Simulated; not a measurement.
# SiAu, PBE: a self-consistent calculation at fixed positions

Program: an electronic-structure code (development build), plane waves with its own PAW datasets. The system is an isolated atom, molecule or cluster in a periodic box.

## Input

Lengths are in Å, energies in eV and positions fractional. Keys for the starting density, mixing and convergence are left out.

```yaml
crystal:
  lattice:
    - [13.604417, 0.0, 0.0]
    - [0.0, 12.596943, 0.0]
    - [0.0, 0.0, 12.326407]
  atoms:
    - { symbol: Si, position: [0.794647, 0.758401, 0.714331] }
    - { symbol: Au, position: [0.573677, 0.650047, 0.749014] }
kpoints:
  mp_grid: { grid: [1, 1, 1], shift: [0.0, 0.0, 0.0] }
magnetization:
  spin_polarized: false
scf:
  occupations: { method: cold, width: 0.0161 }
  lower_state_search: "off"
hamiltonian:
  pseudopotentials: { kind: paw }
  xc: pbe
basis:
  ecutwfc: 420
```

## Result

- Free energy: -13778.5488 eV per cell, -6889.2744 eV per atom (its zero depends on the PAW datasets)
- Energy extrapolated to zero smearing: -13778.5455 eV per cell
- Valence electrons: 23
- k-points at the start of the run: 1
- Spin: not polarised

Electrons near each atom are the smooth valence density's integral over a sphere (radii in Å: Si 1.40, Au 1.40). The spheres may overlap, only waves up to 11 Å⁻¹ are summed, and the values aren't ionic charges.

| Atom | Electrons |
|---|---|
| Si 1 | 2.46 |
| Au 2 | 17.58 |

Long-wave Fourier components of the smooth valence density, as its integral over the cell times exp(-iG·r), in electrons:

| h k l | d, Å | Re | Im |
|---|---|---|---|
| 1 0 0 | 13.604 | -15.7 | 11.8 |
| 0 1 0 | 12.597 | -10.7 | 18.6 |
| 0 0 1 | 12.326 | -0.90 | 22.0 |
| 1 1 0 | 9.243 | -0.19 | -16.9 |
| 1 -1 0 | 9.243 | 19.3 | 7.60 |
| 1 0 1 | 9.135 | -11.3 | -16.0 |
| 1 0 -1 | 9.135 | 11.1 | 14.6 |
| 0 1 1 | 8.810 | -17.7 | -11.2 |
| 0 1 -1 | 8.810 | 17.8 | 9.58 |
| 1 1 1 | 7.395 | 17.0 | -0.07 |
| 1 1 -1 | 7.395 | -15.8 | -0.14 |
| 1 -1 1 | 7.395 | -8.16 | 18.5 |
| 1 -1 -1 | 7.395 | 6.65 | -18.3 |
| 2 0 0 | 6.802 | 7.88 | -12.4 |

This state isn't known to be the ground state.
